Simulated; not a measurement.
# Lu2Br2O2, PBEsol: a self-consistent calculation at fixed positions

Program: an electronic-structure code (development build), plane waves with its own PAW datasets. The cell is strained, with displaced atoms. It was generated, and needn't be a real material.

## Input

Lengths are in Å, energies in eV and positions fractional. Keys for the starting density, mixing and convergence are left out.

```yaml
crystal:
  lattice:
    - [3.734902, -0.011625, -0.012202]
    - [-0.011625, 3.818594, -0.001607]
    - [-0.027078, -0.003566, 8.331466]
  atoms:
    - { symbol: Lu, position: [0.738704, 0.75899, 0.36415] }
    - { symbol: Lu, position: [0.261145, 0.293866, 0.639195] }
    - { symbol: Br, position: [0.243437, 0.263418, 0.166818] }
    - { symbol: Br, position: [0.749591, 0.789312, 0.840781] }
    - { symbol: O, position: [0.760231, 0.215663, 0.513291] }
    - { symbol: O, position: [0.251113, 0.736937, 0.505768] }
kpoints:
  mp_grid: { grid: [5, 5, 2], shift: [0.5, 0.0, 0.0] }
magnetization:
  spin_polarized: false
scf:
  occupations: { method: gaussian, width: 0.2036 }
  lower_state_search: "off"
hamiltonian:
  pseudopotentials: { kind: paw }
  xc: pbesol
basis:
  ecutwfc: 420
```

## Result

- Free energy: -35829.3777 eV per cell, -5971.5629 eV per atom (its zero depends on the PAW datasets)
- Energy extrapolated to zero smearing: -35829.3777 eV per cell
- Valence electrons: 76
- k-points at the start of the run: 26
- Spin: not polarised

Electrons near each atom are the smooth valence density's integral over a sphere (radii in Å: Lu 1.40, Br 1.40, O 0.95). The spheres may overlap, only waves up to 11 Å⁻¹ are summed, and the values aren't ionic charges.

| Atom | Electrons |
|---|---|
| Lu 1 | 22.98 |
| Lu 2 | 23.15 |
| Br 3 | 6.08 |
| Br 4 | 6.09 |
| O 5 | 5.76 |
| O 6 | 5.78 |

Long-wave Fourier components of the smooth valence density, as its integral over the cell times exp(-iG·r), in electrons:

| h k l | d, Å | Re | Im |
|---|---|---|---|
| 0 0 1 | 8.331 | -35.6 | 0.90 |
| 0 0 2 | 4.166 | 0.24 | -0.93 |
| 0 1 0 | 3.818 | -2.84 | 0.68 |
| 1 0 0 | 3.735 | -2.26 | -0.01 |
| 0 1 -1 | 3.473 | -19.4 | 2.83 |
| 0 1 1 | 3.470 | 23.9 | -4.25 |
| 1 0 -1 | 3.416 | -20.0 | 0.03 |
| 1 0 1 | 3.400 | 23.0 | -0.22 |
| 0 1 -2 | 2.816 | 38.0 | -5.00 |
| 0 1 2 | 2.814 | -35.8 | 6.93 |
| 1 0 -2 | 2.790 | 37.0 | 1.00 |
| 0 0 3 | 2.777 | 14.8 | 1.01 |
| 1 0 2 | 2.772 | -35.7 | 0.68 |
| 1 -1 0 | 2.678 | 27.7 | 7.67 |

This state isn't known to be the ground state.
